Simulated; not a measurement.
# Ba6As8Li8, a composed functional: a self-consistent calculation at fixed positions

Program: an electronic-structure code (development build), plane waves with its own PAW datasets. The cell is disordered. It was generated, and needn't be a real material.

## Input

Lengths are in Å, energies in eV and positions fractional. Keys for the starting density, mixing and convergence are left out.

```yaml
crystal:
  lattice:
    - [8.201215, 0.951202, -0.420067]
    - [-0.278282, 9.021445, 0.184116]
    - [-0.810388, 1.44041, 7.943722]
  atoms:
    - { symbol: Ba, position: [0.567213, 0.640496, 0.929946] }
    - { symbol: Ba, position: [0.970964, 0.222334, 0.517045] }
    - { symbol: Ba, position: [0.679596, 0.265388, 0.825333] }
    - { symbol: Ba, position: [0.200871, 0.654438, 0.130967] }
    - { symbol: Ba, position: [0.289625, 0.24845, 0.226368] }
    - { symbol: Ba, position: [0.098409, 0.842804, 0.441229] }
    - { symbol: As, position: [0.056934, 0.233362, 0.90213] }
    - { symbol: As, position: [0.835876, 0.768223, 0.155914] }
    - { symbol: As, position: [0.930502, 0.968169, 0.931731] }
    - { symbol: As, position: [0.449537, 0.940829, 0.425419] }
    - { symbol: As, position: [0.164797, 0.878799, 0.796749] }
    - { symbol: As, position: [0.694636, 0.01349, 0.606774] }
    - { symbol: As, position: [0.925018, 0.123882, 0.162352] }
    - { symbol: As, position: [0.636573, 0.019361, 0.150347] }
    - { symbol: Li, position: [0.927682, 0.481123, 0.969105] }
    - { symbol: Li, position: [0.693817, 0.510329, 0.446084] }
    - { symbol: Li, position: [0.417091, 0.586816, 0.565046] }
    - { symbol: Li, position: [0.726261, 0.801591, 0.432317] }
    - { symbol: Li, position: [0.872506, 0.75581, 0.754913] }
    - { symbol: Li, position: [0.436214, 0.985456, 0.753221] }
    - { symbol: Li, position: [0.302268, 0.264547, 0.743471] }
    - { symbol: Li, position: [0.197536, 0.539523, 0.782728] }
kpoints:
  mp_grid: { grid: [3, 2, 3], shift: [0.5, 0.5, 0.5] }
magnetization:
  spin_polarized: false
scf:
  occupations: { method: fermi_dirac }
  lower_state_search: "off"
hamiltonian:
  pseudopotentials: { kind: paw }
  xc: { exchange: pbe, correlation: vwn5 }
basis:
  ecutwfc: 420
```

## Result

- Free energy: -76893.0885 eV per cell, -3495.1404 eV per atom (its zero depends on the PAW datasets)
- Energy extrapolated to zero smearing: -76892.8966 eV per cell
- Valence electrons: 204
- k-points at the start of the run: 9
- Spin: not polarised

Electrons near each atom are the smooth valence density's integral over a sphere (radii in Å: Ba 1.40, As 1.40, Li 1.40). The spheres may overlap, only waves up to 11 Å⁻¹ are summed, and the values aren't ionic charges.

| Atom | Electrons |
|---|---|
| Ba 1 | 7.44 |
| Ba 2 | 7.46 |
| Ba 3 | 7.52 |
| Ba 4 | 7.49 |
| Ba 5 | 7.45 |
| Ba 6 | 7.52 |
| As 7 | 14.24 |
| As 8 | 14.14 |
| As 9 | 14.16 |
| As 10 | 14.09 |
| As 11 | 14.19 |
| As 12 | 14.11 |
| As 13 | 14.19 |
| As 14 | 13.94 |
| Li 15 | 2.67 |
| Li 16 | 2.46 |
| Li 17 | 2.55 |
| Li 18 | 2.86 |
| Li 19 | 2.74 |
| Li 20 | 2.70 |
| Li 21 | 2.61 |
| Li 22 | 2.59 |

Long-wave Fourier components of the smooth valence density, as its integral over the cell times exp(-iG·r), in electrons:

| h k l | d, Å | Re | Im |
|---|---|---|---|
| 0 1 0 | 8.788 | 67.2 | 5.03 |
| 1 0 0 | 8.147 | 28.0 | 19.3 |
| 0 0 1 | 7.861 | 26.1 | -0.23 |
| 0 1 1 | 6.602 | 2.38 | -9.00 |
| 1 1 0 | 6.340 | 9.11 | 10.7 |
| 1 0 -1 | 6.130 | 20.4 | 1.67 |
| 1 -1 0 | 5.666 | 6.04 | 29.8 |
| 0 1 -1 | 5.321 | -9.14 | -1.49 |
| 1 0 1 | 5.278 | 40.6 | 12.8 |
| 1 -1 -1 | 5.234 | 18.9 | 9.95 |
| 1 1 1 | 5.030 | 24.7 | 29.1 |
| 1 1 -1 | 4.845 | 2.83 | -17.3 |
| 0 2 0 | 4.394 | 2.20 | 1.16 |
| 0 2 1 | 4.241 | -30.8 | -11.8 |

This state isn't known to be the ground state.
